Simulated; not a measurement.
# Ni2Si2HfFe3Pd, a composed functional: a self-consistent calculation at fixed positions

Program: an electronic-structure code (development build), plane waves with its own PAW datasets. The cell is a stack of two films. It was generated, and needn't be a real material.

## Input

Lengths are in Å, energies in eV and positions fractional. Keys for the starting density, mixing and convergence are left out.

```yaml
crystal:
  lattice:
    - [3.800376, -0.059584, 0.000445]
    - [-0.059584, 3.736342, -0.039044]
    - [0.001118, -0.098079, 9.751126]
  atoms:
    - { symbol: Ni, position: [0.462736, 0.0401, 0.177856] }
    - { symbol: Ni, position: [0.991151, 0.450383, 0.19828] }
    - { symbol: Si, position: [0.909965, 0.985265, 0.034973] }
    - { symbol: Si, position: [0.428953, 0.566806, 0.324561] }
    - { symbol: Hf, position: [0.95031, 0.008539, 0.417127] }
    - { symbol: Fe, position: [0.126277, 0.937507, 0.839364] }
    - { symbol: Fe, position: [0.128944, 0.474102, 0.620839] }
    - { symbol: Fe, position: [0.618748, 0.921934, 0.636186] }
    - { symbol: Pd, position: [0.595325, 0.499728, 0.834841] }
kpoints:
  mp_grid: { grid: [5, 5, 2], shift: [0.5, 0.5, 0.5] }
magnetization:
  spin_polarized: false
scf:
  occupations: { method: gaussian, width: 0.0334 }
  lower_state_search: "off"
hamiltonian:
  pseudopotentials: { kind: paw }
  xc: { exchange: rpw86, correlation: vwn5 }
basis:
  ecutwfc: 420
```

## Result

- Free energy: -49666.5592 eV per cell, -5518.5066 eV per atom (its zero depends on the PAW datasets)
- Energy extrapolated to zero smearing: -49666.5545 eV per cell
- Valence electrons: 136
- k-points at the start of the run: 25
- Spin: not polarised

Electrons near each atom are the smooth valence density's integral over a sphere (radii in Å: Ni 1.38, Si 1.40, Hf 1.40, Fe 1.40, Pd 1.40). The spheres may overlap, only waves up to 11 Å⁻¹ are summed, and the values aren't ionic charges.

| Atom | Electrons |
|---|---|
| Ni 1 | 18.00 |
| Ni 2 | 18.08 |
| Si 3 | 3.74 |
| Si 4 | 3.91 |
| Hf 5 | 24.08 |
| Fe 6 | 15.81 |
| Fe 7 | 15.52 |
| Fe 8 | 15.65 |
| Pd 9 | 17.30 |

Long-wave Fourier components of the smooth valence density, as its integral over the cell times exp(-iG·r), in electrons:

| h k l | d, Å | Re | Im |
|---|---|---|---|
| 0 0 1 | 9.750 | -10.8 | 1.61 |
| 0 0 2 | 4.875 | -25.4 | -4.44 |
| 1 0 0 | 3.799 | 16.4 | 1.52 |
| 0 1 0 | 3.734 | 17.0 | 0.40 |
| 1 0 -1 | 3.540 | -17.6 | 6.73 |
| 1 0 1 | 3.539 | -15.3 | -17.1 |
| 0 1 -1 | 3.511 | 3.14 | 7.48 |
| 0 1 1 | 3.464 | -25.6 | -11.8 |
| 0 0 3 | 3.250 | -29.7 | 9.52 |
| 1 0 -2 | 2.997 | 14.9 | -11.0 |
| 1 0 2 | 2.996 | 4.99 | 18.3 |
| 0 1 -2 | 2.994 | 16.9 | -9.69 |
| 0 1 2 | 2.936 | 6.20 | 13.7 |
| 1 -1 0 | 2.706 | -4.32 | 7.19 |

This state isn't known to be the ground state.
